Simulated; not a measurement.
# Rh2Si6Y2, r2SCAN: a self-consistent calculation at fixed positions

Program: an electronic-structure code (development build), plane waves with its own PAW datasets. The cell is a known structure type with other elements put in, at an estimated volume. It was generated, and needn't be a real material.

## Input

Lengths are in Å, energies in eV and positions fractional. Keys for the starting density, mixing and convergence are left out.

```yaml
crystal:
  lattice:
    - [-4.08319084, 0.0, 0.0]
    - [0.0, -4.01904088, 0.0]
    - [0.0, 2.00952044, 10.67026324]
  atoms:
    - { symbol: Rh, position: [0.5, 0.6141, 0.2282] }
    - { symbol: Si, position: [0.0, 0.5621, 0.1242] }
    - { symbol: "Y", position: [0.0, 0.1664, 0.3328] }
    - { symbol: Si, position: [0.5, 0.0585, 0.117] }
    - { symbol: Si, position: [0.5, 0.2855, 0.571] }
    - { symbol: Rh, position: [0.5, 0.3935, 0.787] }
    - { symbol: Si, position: [0.5, 0.724, 0.448] }
    - { symbol: "Y", position: [0.0, 0.8275, 0.655] }
    - { symbol: Si, position: [0.0, 0.4457, 0.8914] }
    - { symbol: Si, position: [0.5, 0.9398, 0.8796] }
kpoints:
  mp_grid: { grid: [5, 5, 2], shift: [0.0, 0.0, 0.0] }
magnetization:
  spin_polarized: false
scf:
  occupations: { method: fermi_dirac, width: 0.0492 }
  lower_state_search: "off"
hamiltonian:
  pseudopotentials: { kind: paw }
  xc: r2scan
basis:
  ecutwfc: 500
```

## Result

- Free energy: -24391.6759 eV per cell, -2439.1676 eV per atom (its zero depends on the PAW datasets)
- Energy extrapolated to zero smearing: -24391.6579 eV per cell
- Valence electrons: 80
- k-points at the start of the run: 18
- Spin: not polarised

Electrons near each atom are the smooth valence density's integral over a sphere (radii in Å: Rh 1.40, Si 1.40, Y 1.40). The spheres may overlap, only waves up to 11 Å⁻¹ are summed, and the values aren't ionic charges.

| Atom | Electrons |
|---|---|
| Rh 1 | 16.93 |
| Si 2 | 3.62 |
| Y 3 | 8.90 |
| Si 4 | 3.55 |
| Si 5 | 3.69 |
| Rh 6 | 17.02 |
| Si 7 | 3.65 |
| Y 8 | 8.91 |
| Si 9 | 3.54 |
| Si 10 | 3.74 |

Long-wave Fourier components of the smooth valence density, as its integral over the cell times exp(-iG·r), in electrons:

| h k l | d, Å | Re | Im |
|---|---|---|---|
| 0 0 1 | 10.670 | -0.82 | -0.52 |
| 0 0 2 | 5.335 | -29.5 | 1.50 |
| 1 0 0 | 4.083 | -16.4 | 0.00 |
| 0 1 0 | 3.950 | -14.1 | 0.76 |
| 0 1 -1 | 3.950 | -14.1 | -0.76 |
| 1 0 1 | 3.813 | -8.32 | -0.43 |
| 1 0 -1 | 3.813 | -8.32 | 0.43 |
| 0 0 3 | 3.557 | -5.30 | 3.74 |
| 0 1 1 | 3.499 | 1.11 | -1.60 |
| 0 1 -2 | 3.499 | 1.11 | 1.60 |
| 1 0 2 | 3.243 | 14.4 | -2.27 |
| 1 0 -2 | 3.243 | 14.4 | 2.27 |
| 0 1 2 | 2.926 | 23.8 | -1.63 |
| 0 1 -3 | 2.926 | 23.8 | 1.63 |

This state isn't known to be the ground state.
